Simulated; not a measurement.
# AgO, PBE: a self-consistent calculation at fixed positions

Program: an electronic-structure code (development build), plane waves with its own PAW datasets. The system is an isolated atom, molecule or cluster in a periodic box.

## Input

Lengths are in Å, energies in eV and positions fractional. Keys for the starting density, mixing and convergence are left out.

```yaml
crystal:
  lattice:
    - [12.888426, 0.0, 0.0]
    - [0.0, 10.623307, 0.0]
    - [0.0, 0.0, 13.304663]
  atoms:
    - { symbol: Ag, position: [0.570752, 0.06984, 0.080434] }
    - { symbol: O, position: [0.728376, 0.080362, 0.199351] }
kpoints:
  mp_grid: { grid: [1, 1, 1], shift: [0.0, 0.0, 0.0] }
magnetization:
  spin_polarized: false
scf:
  occupations: { method: gaussian, width: 0.1515 }
  lower_state_search: "off"
hamiltonian:
  pseudopotentials: { kind: paw }
  xc: pbe
basis:
  ecutwfc: 420
```

## Result

- Free energy: -8150.8610 eV per cell, -4075.4305 eV per atom (its zero depends on the PAW datasets)
- Energy extrapolated to zero smearing: -8150.7929 eV per cell
- Valence electrons: 25
- k-points at the start of the run: 1
- Spin: not polarised

Electrons near each atom are the smooth valence density's integral over a sphere (radii in Å: Ag 1.40, O 0.95). The spheres may overlap, only waves up to 11 Å⁻¹ are summed, and the values aren't ionic charges.

| Atom | Electrons |
|---|---|
| Ag 1 | 17.69 |
| O 2 | 5.17 |

Long-wave Fourier components of the smooth valence density, as its integral over the cell times exp(-iG·r), in electrons:

| h k l | d, Å | Re | Im |
|---|---|---|---|
| 0 0 1 | 13.305 | 17.9 | -14.8 |
| 1 0 0 | 12.888 | -17.2 | 14.1 |
| 0 1 0 | 10.623 | 21.7 | -10.6 |
| 1 0 1 | 9.257 | -4.79 | 17.2 |
| 1 0 -1 | 9.257 | -23.8 | 0.04 |
| 0 1 1 | 8.302 | 9.17 | -20.2 |
| 0 1 -1 | 8.302 | 22.0 | 5.31 |
| 1 1 0 | 8.197 | -8.94 | 19.2 |
| 1 -1 0 | 8.197 | -21.2 | 4.98 |
| 1 1 1 | 6.979 | 2.86 | 16.6 |
| 1 1 -1 | 6.979 | -20.5 | 10.1 |
| 1 -1 1 | 6.979 | -11.6 | 13.3 |
| 1 -1 -1 | 6.979 | -20.7 | -10.1 |
| 0 0 2 | 6.652 | 4.31 | -18.0 |

This state isn't known to be the ground state.
